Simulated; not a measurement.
# TiPrO3, LDA with spin-orbit coupling: a self-consistent calculation at fixed positions

Program: an electronic-structure code (development build), plane waves with its own PAW datasets. The cell is a known structure type with other elements put in, at an estimated volume. It was generated, and needn't be a real material.

## Input

Lengths are in Å, energies in eV and positions fractional. Keys for the starting density, mixing and convergence are left out.

```yaml
crystal:
  lattice:
    - [3.891673, 0.0, 0.0]
    - [0.0, 3.891673, 0.0]
    - [0.0, 0.0, 3.891673]
  atoms:
    - { symbol: Ti, position: [0.5, 0.5, 0.5], spin: 1, spin_axis: [0.26076, -0.00734, 0.96538] }
    - { symbol: Pr, position: [0.0, 0.0, 0.0], spin: 2, spin_axis: [0.26076, -0.00734, 0.96538] }
    - { symbol: O, position: [0.5, 0.5, 0.0] }
    - { symbol: O, position: [0.0, 0.5, 0.5] }
    - { symbol: O, position: [0.5, 0.0, 0.5] }
kpoints:
  mp_grid: { grid: [5, 5, 5], shift: [0.5, 0.5, 0.5] }
magnetization:
  noncollinear: true
  spin_orbit: true
scf:
  occupations: { method: fermi_dirac, width: 0.0831 }
hamiltonian:
  pseudopotentials: { kind: paw_fr }
  xc: lda
basis:
  ecutwfc: 420
```

## Result

- Free energy: -10883.3548 eV per cell, -2176.6710 eV per atom (its zero depends on the PAW datasets)
- Energy extrapolated to zero smearing: -10883.2507 eV per cell
- Valence electrons: 43
- k-points at the start of the run: 63
- Spin: spinor wavefunctions
- Total spin moment of the cell: about (1.3, -1.3, 1.3) μB

Electrons near each atom are the smooth valence density's integral over a sphere (radii in Å: Ti 1.40, Pr 1.40, O 0.95). The spheres may overlap, only waves up to 11 Å⁻¹ are summed, and the values aren't ionic charges. The spin moments are the program's own, under a smooth weight round each atom that overlaps its neighbours', so an atom can show some of a neighbour's spin and they needn't add up to the total.

| Atom | Electrons | Spin moment (x, y, z), μB |
|---|---|---|
| Ti 1 | 12.32 | -0.01, 0.01, -0.01 |
| Pr 2 | 10.38 | 1.17, -1.19, 1.14 |
| O 3 | 5.72 | 0.00, 0.00, 0.00 |
| O 4 | 5.72 | 0.00, 0.00, 0.00 |
| O 5 | 5.72 | 0.00, 0.00, 0.00 |

Long-wave Fourier components of the smooth valence density, as its integral over the cell times exp(-iG·r), in electrons:

| h k l | d, Å | Re | Im |
|---|---|---|---|
| 0 0 1 | 3.892 | -6.12 | 0.00 |
| 0 1 0 | 3.892 | -6.12 | 0.00 |
| 1 0 0 | 3.892 | -6.12 | 0.00 |
| 0 1 1 | 2.752 | 7.53 | 0.00 |
| 0 1 -1 | 2.752 | 7.53 | 0.00 |
| 1 0 1 | 2.752 | 7.53 | 0.00 |
| 1 0 -1 | 2.752 | 7.53 | 0.00 |
| 1 1 0 | 2.752 | 7.53 | 0.00 |
| 1 -1 0 | 2.752 | 7.53 | 0.00 |
| 1 1 1 | 2.247 | 8.39 | 0.00 |
| 1 1 -1 | 2.247 | 8.39 | 0.00 |
| 1 -1 1 | 2.247 | 8.39 | 0.00 |
| 1 -1 -1 | 2.247 | 8.39 | 0.00 |
| 0 0 2 | 1.946 | 15.6 | 0.00 |

This state isn't known to be the ground state. An open f shell has many self-consistent states, and a run often ends in a higher one.
